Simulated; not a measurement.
# SeSm, HSE06: a self-consistent calculation at fixed positions

Program: an electronic-structure code (development build), plane waves with its own PAW datasets. The cell is a known structure type with other elements put in, at an estimated volume. It was generated, and needn't be a real material.

## Input

Lengths are in Å, energies in eV and positions fractional. Keys for the starting density, mixing and convergence are left out.

```yaml
crystal:
  lattice:
    - [0.0, 2.899656, 2.899656]
    - [2.899656, 0.0, 2.899656]
    - [2.899656, 2.899656, 0.0]
  atoms:
    - { symbol: Se, position: [0.0, 0.0, 0.0] }
    - { symbol: Sm, position: [0.5, 0.5, 0.5], spin: 5.0 }
kpoints:
  mp_grid: { grid: [3, 3, 3], shift: [0, 0, 0] }
magnetization:
  spin_polarized: true
scf:
  occupations: { method: gaussian, width: 0.0908 }
hamiltonian:
  pseudopotentials: { kind: paw }
  xc: hse06
basis:
  ecutwfc: 420
```

## Result

The hybrid ran on the mesh above. Its free energy and density were then corrected to a 5×5×5 mesh, by adding the change that a PBE run showed between the two meshes.

- Free energy: -13721.2041 eV per cell, -6860.6021 eV per atom (its zero depends on the PAW datasets)
- Valence electrons: 32
- Spin: collinear
- Total spin moment of the cell: about 5.9 μB

Electrons near each atom are the smooth valence density's integral over a sphere (radii in Å: Se 1.40, Sm 1.40). The spheres may overlap, only waves up to 11 Å⁻¹ are summed, and the values aren't ionic charges. The spin moments are the program's own, from other spheres that don't overlap.

| Atom | Electrons | Spin moment, μB |
|---|---|---|
| Se 1 | 15.27 | -0.05 |
| Sm 2 | 13.77 | 5.48 |

Long-wave Fourier components of the smooth valence density, as its integral over the cell times exp(-iG·r), in electrons:

| h k l | d, Å | Re | Im |
|---|---|---|---|
| 0 0 1 | 3.348 | 2.07 | 0.00 |
| 0 1 0 | 3.348 | 2.07 | 0.00 |
| 1 0 0 | 3.348 | 2.07 | 0.00 |
| 1 1 1 | 3.348 | 2.06 | 0.00 |
| 0 1 1 | 2.900 | 19.2 | 0.00 |
| 1 0 1 | 2.900 | 19.2 | 0.00 |
| 1 1 0 | 2.900 | 19.2 | 0.00 |
| 0 1 -1 | 2.050 | 13.4 | 0.00 |
| 1 0 -1 | 2.050 | 13.4 | 0.00 |
| 1 1 2 | 2.050 | 13.4 | 0.00 |
| 1 2 1 | 2.050 | 13.4 | 0.00 |
| 1 -1 0 | 2.050 | 13.4 | 0.00 |
| 2 1 1 | 2.050 | 13.3 | 0.00 |
| 0 1 2 | 1.749 | 2.68 | 0.00 |

This state isn't known to be the ground state. A hybrid can settle in a wrong state on a partly filled d or f shell, so these values are doubtful.
